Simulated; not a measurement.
# Gd4Ag2Bi2, r2SCAN: a self-consistent calculation at fixed positions

Program: an electronic-structure code (development build), plane waves with its own PAW datasets. The cell is a known structure type with other elements put in, at an estimated volume. It was generated, and needn't be a real material.

## Input

Lengths are in Å, energies in eV and positions fractional. Keys for the starting density, mixing and convergence are left out.

```yaml
crystal:
  lattice:
    - [4.9521266, 4.21186521, 0.0]
    - [4.9521266, -4.21186521, 0.0]
    - [0.0, 0.0, -6.15338454]
  atoms:
    - { symbol: Gd, position: [0.6752, 0.9706, 0.75] }
    - { symbol: Gd, position: [0.3248, 0.0294, 0.25] }
    - { symbol: Gd, position: [0.9706, 0.6752, 0.25] }
    - { symbol: Gd, position: [0.0294, 0.3248, 0.75] }
    - { symbol: Ag, position: [0.5, 0.5, 0.0] }
    - { symbol: Ag, position: [0.5, 0.5, 0.5] }
    - { symbol: Bi, position: [0.2127, 0.7873, 0.75] }
    - { symbol: Bi, position: [0.7873, 0.2127, 0.25] }
kpoints:
  mp_grid: { grid: [3, 3, 3], shift: [0.0, 0.0, 0.0] }
magnetization:
  spin_polarized: false
scf:
  occupations: { method: fermi_dirac }
  lower_state_search: standard
hamiltonian:
  pseudopotentials: { kind: paw }
  xc: r2scan
basis:
  ecutwfc: 500
```

## Result

- Free energy: -77386.6038 eV per cell, -9673.3255 eV per atom (its zero depends on the PAW datasets)
- Energy extrapolated to zero smearing: -77386.3918 eV per cell
- Valence electrons: 140
- k-points at the start of the run: 14 (the crystal's symmetry wasn't imposed)
- Spin: not polarised

Electrons near each atom are the smooth valence density's integral over a sphere (radii in Å: Gd 1.40, Ag 1.40, Bi 1.40). The spheres may overlap, only waves up to 11 Å⁻¹ are summed, and the values aren't ionic charges.

| Atom | Electrons |
|---|---|
| Gd 1 | 15.77 |
| Gd 2 | 15.77 |
| Gd 3 | 15.77 |
| Gd 4 | 15.77 |
| Ag 5 | 17.99 |
| Ag 6 | 17.99 |
| Bi 7 | 12.95 |
| Bi 8 | 12.95 |

Long-wave Fourier components of the smooth valence density, as its integral over the cell times exp(-iG·r), in electrons:

| h k l | d, Å | Re | Im |
|---|---|---|---|
| 0 1 0 | 6.417 | -12.1 | 0.00 |
| 1 0 0 | 6.417 | -12.1 | 0.00 |
| 1 1 0 | 4.952 | 21.0 | 0.00 |
| 0 1 1 | 4.441 | -2.12 | 0.00 |
| 0 1 -1 | 4.441 | 2.11 | 0.00 |
| 1 0 1 | 4.441 | 2.12 | 0.00 |
| 1 0 -1 | 4.441 | -2.11 | 0.00 |
| 1 -1 0 | 4.212 | -2.99 | 0.00 |
| 1 -1 1 | 3.476 | -36.6 | 0.00 |
| 1 -1 -1 | 3.476 | 36.6 | 0.00 |
| 0 2 0 | 3.208 | 19.0 | 0.00 |
| 2 0 0 | 3.208 | 19.0 | 0.00 |
| 0 0 2 | 3.077 | -33.7 | 0.00 |
| 1 2 0 | 3.074 | -47.1 | 0.00 |

This state isn't known to be the ground state.
